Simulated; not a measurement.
# PrBi, a composed functional: a self-consistent calculation at fixed positions

Program: an electronic-structure code (development build), plane waves with its own PAW datasets. The cell is a known structure type with other elements put in, at an estimated volume. It was generated, and needn't be a real material.

## Input

Lengths are in Å, energies in eV and positions fractional. Keys for the starting density, mixing and convergence are left out.

```yaml
crystal:
  lattice:
    - [0.0, 3.236678, 3.236678]
    - [3.236678, 0.0, 3.236678]
    - [3.236678, 3.236678, 0.0]
  atoms:
    - { symbol: Pr, position: [0.0, 0.0, 0.0] }
    - { symbol: Bi, position: [0.5, 0.5, 0.5] }
kpoints:
  mp_grid: { grid: [3, 3, 3], shift: [0, 0, 0] }
magnetization:
  spin_polarized: false
scf:
  occupations: { method: fermi_dirac }
hamiltonian:
  pseudopotentials: { kind: paw }
  xc: { preset: r2scan0, exx: 0.098 }
basis:
  ecutwfc: 500
```

## Result

The hybrid ran on the mesh above. Its free energy and density were then corrected to a 5×5×5 mesh, by adding the change that an r2SCAN run showed between the two meshes.

- Free energy: -19358.7909 eV per cell, -9679.3955 eV per atom (its zero depends on the PAW datasets)
- Valence electrons: 28
- k-points at the start of the run: 4
- Spin: not polarised

Electrons near each atom are the smooth valence density's integral over a sphere (radii in Å: Pr 1.40, Bi 1.40). The spheres may overlap, only waves up to 11 Å⁻¹ are summed, and the values aren't ionic charges.

| Atom | Electrons |
|---|---|
| Pr 1 | 10.33 |
| Bi 2 | 13.14 |

Long-wave Fourier components of the smooth valence density, as its integral over the cell times exp(-iG·r), in electrons:

| h k l | d, Å | Re | Im |
|---|---|---|---|
| 0 0 1 | 3.737 | -2.61 | 0.00 |
| 0 1 0 | 3.737 | -2.61 | 0.00 |
| 1 0 0 | 3.737 | -2.61 | 0.00 |
| 1 1 1 | 3.737 | -2.61 | 0.00 |
| 0 1 1 | 3.237 | 14.8 | 0.00 |
| 1 0 1 | 3.237 | 14.8 | 0.00 |
| 1 1 0 | 3.237 | 14.8 | 0.00 |
| 1 2 1 | 2.289 | 8.94 | 0.00 |
| 2 1 1 | 2.289 | 8.94 | 0.00 |
| 0 1 -1 | 2.289 | 8.94 | 0.00 |
| 1 0 -1 | 2.289 | 8.94 | 0.00 |
| 1 1 2 | 2.289 | 8.94 | 0.00 |
| 1 -1 0 | 2.289 | 8.94 | 0.00 |
| 0 1 2 | 1.952 | -1.75 | 0.00 |

This state isn't known to be the ground state.
